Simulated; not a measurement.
# Na4Mg2Pb2, r2SCAN: a self-consistent calculation at fixed positions

Program: an electronic-structure code (development build), plane waves with its own PAW datasets. The cell is strained, with displaced atoms. It was generated, and needn't be a real material.

## Input

Lengths are in Å, energies in eV and positions fractional. Keys for the starting density, mixing and convergence are left out.

```yaml
crystal:
  lattice:
    - [5.564773, 0.162459, 0.021803]
    - [-2.641693, 4.235459, -0.090775]
    - [0.043398, -0.183576, 10.310737]
  atoms:
    - { symbol: Na, position: [0.329282, 0.675096, 0.570094] }
    - { symbol: Na, position: [0.654323, 0.330465, 0.079271] }
    - { symbol: Na, position: [0.325647, 0.660456, 0.9288] }
    - { symbol: Na, position: [0.6682, 0.331984, 0.414748] }
    - { symbol: Mg, position: [0.010641, 0.008772, 0.241993] }
    - { symbol: Mg, position: [0.002889, 0.989249, 0.75277] }
    - { symbol: Pb, position: [0.339722, 0.677494, 0.248712] }
    - { symbol: Pb, position: [0.66916, 0.347482, 0.751915] }
kpoints:
  mp_grid: { grid: [4, 4, 2], shift: [0.5, 0.0, 0.0] }
magnetization:
  spin_polarized: false
scf:
  occupations: { method: fermi_dirac, width: 0.0109 }
  lower_state_search: "off"
hamiltonian:
  pseudopotentials: { kind: paw }
  xc: r2scan
basis:
  ecutwfc: 500
```

## Result

- Free energy: -33650.5377 eV per cell, -4206.3172 eV per atom (its zero depends on the PAW datasets)
- Energy extrapolated to zero smearing: -33650.5377 eV per cell
- Valence electrons: 84
- k-points at the start of the run: 16
- Spin: not polarised

Electrons near each atom are the smooth valence density's integral over a sphere (radii in Å: Na 1.40, Mg 1.40, Pb 1.40). The spheres may overlap, only waves up to 11 Å⁻¹ are summed, and the values aren't ionic charges.

| Atom | Electrons |
|---|---|
| Na 1 | 8.21 |
| Na 2 | 8.22 |
| Na 3 | 8.22 |
| Na 4 | 8.22 |
| Mg 5 | 8.76 |
| Mg 6 | 8.77 |
| Pb 7 | 12.14 |
| Pb 8 | 12.12 |

Long-wave Fourier components of the smooth valence density, as the integral over the cell of the density times exp(-iG·r), in electrons:

| h k l | d, Å | Re | Im |
|---|---|---|---|
| 0 0 1 | 10.305 | 1.05 | -1.08 |
| 0 0 2 | 5.153 | -21.6 | -0.10 |
| 1 0 0 | 4.807 | -9.77 | -0.96 |
| 1 -1 0 | 4.543 | -9.21 | -1.79 |
| 1 0 -1 | 4.377 | 6.19 | -1.65 |
| 1 0 1 | 4.337 | -6.04 | 1.20 |
| 0 1 0 | 4.309 | -8.95 | 0.87 |
| 1 -1 1 | 4.200 | 7.62 | 0.81 |
| 1 -1 -1 | 4.116 | -4.99 | -1.17 |
| 0 1 -1 | 4.028 | -4.03 | 0.37 |
| 0 1 1 | 3.924 | 3.57 | -1.36 |
| 1 0 -2 | 3.536 | -13.3 | -1.23 |
| 1 0 2 | 3.494 | -14.8 | -1.49 |
| 1 -1 2 | 3.455 | -14.7 | 1.54 |

This state isn't known to be the ground state.
